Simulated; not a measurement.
# F12Co2Sn2, PBE +U: a self-consistent calculation at fixed positions

Program: an electronic-structure code (development build), plane waves with its own PAW datasets. The cell matches entry 1537435 of the Crystallography Open Database, at 0.981 times its volume per atom.

## Input

Lengths are in Å, energies in eV and positions fractional. Keys for the starting density, mixing and convergence are left out.

```yaml
crystal:
  lattice:
    - [5.17741483, 2.98918954, 9.22879409]
    - [-2.58870741, 1.49459477, 4.61439704]
    - [0.0, -2.98917961, 4.61439704]
  atoms:
    - { symbol: F, position: [0.2105, 0.809, 0.019] }
    - { symbol: F, position: [0.7105, 0.809, 0.019] }
    - { symbol: F, position: [0.0095, 0.421, 0.809] }
    - { symbol: F, position: [0.5095, 0.421, 0.809] }
    - { symbol: F, position: [0.4045, 0.019, 0.421] }
    - { symbol: F, position: [0.9045, 0.019, 0.421] }
    - { symbol: F, position: [0.2895, 0.191, 0.981] }
    - { symbol: F, position: [0.7895, 0.191, 0.981] }
    - { symbol: F, position: [0.4905, 0.579, 0.191] }
    - { symbol: F, position: [0.9905, 0.579, 0.191] }
    - { symbol: F, position: [0.0955, 0.981, 0.579] }
    - { symbol: F, position: [0.5955, 0.981, 0.579] }
    - { symbol: Co, position: [0.25, 0.5, 0.5] }
    - { symbol: Co, position: [0.75, 0.5, 0.5] }
    - { symbol: Sn, position: [0.0, 0.0, 0.0] }
    - { symbol: Sn, position: [0.5, 0.0, 0.0] }
kpoints:
  mp_grid: { grid: [2, 4, 4], shift: [0.5, 0.5, 0.5] }
magnetization:
  spin_polarized: true
scf:
  occupations: { method: fermi_dirac }
hamiltonian:
  pseudopotentials: { kind: paw }
  xc: pbe
  hubbard:
    projectors: all-electron-ortho-atomic
    sites: [{ species: Co, l: d, u_eff: 3.74 }]
basis:
  ecutwfc: 420
```

## Result

- Free energy: -31998.3401 eV per cell, -1999.8963 eV per atom (its zero depends on the PAW datasets)
- Energy extrapolated to zero smearing: -31998.3401 eV per cell
- Valence electrons: 146
- k-points at the start of the run: 16
- Spin: collinear
- Total spin moment of the cell: about 6.0 μB

Electrons near each atom are the smooth valence density's integral over a sphere (radii in Å: F 0.96, Co 1.39, Sn 1.40). The spheres may overlap, only waves up to 11 Å⁻¹ are summed, and the values aren't ionic charges. The spin moments are the program's own, from other spheres that don't overlap.

| Atom | Electrons | Spin moment, μB |
|---|---|---|
| F 1 | 6.70 | 0.02 |
| F 2 | 6.70 | 0.02 |
| F 3 | 6.70 | 0.02 |
| F 4 | 6.70 | 0.02 |
| F 5 | 6.70 | 0.02 |
| F 6 | 6.70 | 0.02 |
| F 7 | 6.70 | 0.02 |
| F 8 | 6.70 | 0.02 |
| F 9 | 6.70 | 0.02 |
| F 10 | 6.70 | 0.02 |
| F 11 | 6.70 | 0.02 |
| F 12 | 6.70 | 0.02 |
| Co 13 | 15.37 | 2.77 |
| Co 14 | 15.37 | 2.77 |
| Sn 15 | 12.95 | 0.00 |
| Sn 16 | 12.95 | 0.00 |

Long-wave Fourier components of the smooth valence density, as its integral over the cell times exp(-iG·r), in electrons:

| h k l | d, Å | Re | Im |
|---|---|---|---|
| 2 1 1 | 4.614 | -7.30 | 0.00 |
| 2 0 0 | 4.266 | 4.04 | 0.00 |
| 0 1 0 | 4.266 | 4.04 | 0.00 |
| 0 0 1 | 4.266 | 4.04 | 0.00 |
| 2 1 0 | 3.763 | 37.4 | 0.00 |
| 2 0 1 | 3.763 | 37.4 | 0.00 |
| 0 1 1 | 3.763 | 37.4 | 0.00 |
| 4 1 1 | 2.740 | 45.5 | 0.00 |
| 2 2 1 | 2.740 | 45.5 | 0.00 |
| 2 1 2 | 2.740 | 45.5 | 0.00 |
| 2 0 -1 | 2.589 | 10.4 | 0.00 |
| 0 1 -1 | 2.589 | 10.4 | 0.00 |
| 2 -1 0 | 2.589 | 10.4 | 0.00 |
| 4 2 1 | 2.356 | -17.8 | 0.00 |

This state isn't known to be the ground state.
